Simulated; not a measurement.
# Eu4S4, PBE: a self-consistent calculation at fixed positions

Program: an electronic-structure code (development build), plane waves with its own PAW datasets. The cell is disordered. It was generated, and needn't be a real material.

## Input

Lengths are in Å, energies in eV and positions fractional. Keys for the starting density, mixing and convergence are left out.

```yaml
crystal:
  lattice:
    - [4.740632, -0.369504, -0.243644]
    - [0.469138, 7.057244, 0.09325]
    - [0.106948, 0.007076, 7.033489]
  atoms:
    - { symbol: Eu, position: [0.115424, 0.679076, 0.932324] }
    - { symbol: Eu, position: [0.612852, 0.9951, 0.70934] }
    - { symbol: Eu, position: [0.637132, 0.518552, 0.279725] }
    - { symbol: Eu, position: [0.481448, 0.029123, 0.206893] }
    - { symbol: S, position: [0.153541, 0.603729, 0.51956] }
    - { symbol: S, position: [0.995974, 0.266173, 0.038735] }
    - { symbol: S, position: [0.199592, 0.314891, 0.726016] }
    - { symbol: S, position: [0.00369, 0.183493, 0.430206] }
kpoints:
  mp_grid: { grid: [4, 3, 3], shift: [0.0, 0.0, 0.5] }
magnetization:
  spin_polarized: false
scf:
  occupations: { method: fermi_dirac }
  lower_state_search: "off"
hamiltonian:
  pseudopotentials: { kind: paw }
  xc: pbe
basis:
  ecutwfc: 420
```

## Result

- Free energy: -38652.2953 eV per cell, -4831.5369 eV per atom (its zero depends on the PAW datasets)
- Energy extrapolated to zero smearing: -38650.5603 eV per cell
- Valence electrons: 92
- k-points at the start of the run: 19
- Spin: not polarised

Electrons near each atom are the smooth valence density's integral over a sphere (radii in Å: Eu 1.40, S 1.32). The spheres may overlap, only waves up to 11 Å⁻¹ are summed, and the values aren't ionic charges.

| Atom | Electrons |
|---|---|
| Eu 1 | 14.74 |
| Eu 2 | 14.71 |
| Eu 3 | 14.72 |
| Eu 4 | 14.73 |
| S 5 | 5.21 |
| S 6 | 5.21 |
| S 7 | 5.23 |
| S 8 | 5.24 |

Long-wave Fourier components of the smooth valence density, as its integral over the cell times exp(-iG·r), in electrons:

| h k l | d, Å | Re | Im |
|---|---|---|---|
| 0 1 0 | 7.072 | 3.73 | 1.45 |
| 0 0 1 | 7.029 | 5.46 | -6.18 |
| 0 1 1 | 5.023 | -6.10 | 15.2 |
| 0 1 -1 | 4.949 | 4.32 | -0.71 |
| 1 0 0 | 4.758 | -8.96 | 0.50 |
| 1 0 -1 | 4.008 | -0.92 | -20.0 |
| 1 -1 0 | 3.969 | -22.0 | 2.75 |
| 1 1 0 | 3.927 | -13.4 | 6.52 |
| 1 0 1 | 3.876 | 13.4 | 5.30 |
| 0 2 0 | 3.536 | 18.0 | -17.0 |
| 0 0 2 | 3.514 | -16.6 | 0.59 |
| 1 -1 -1 | 3.514 | 5.61 | 2.25 |
| 1 1 -1 | 3.460 | 21.3 | 11.8 |
| 1 -1 1 | 3.401 | -25.5 | -13.8 |

This state isn't known to be the ground state.
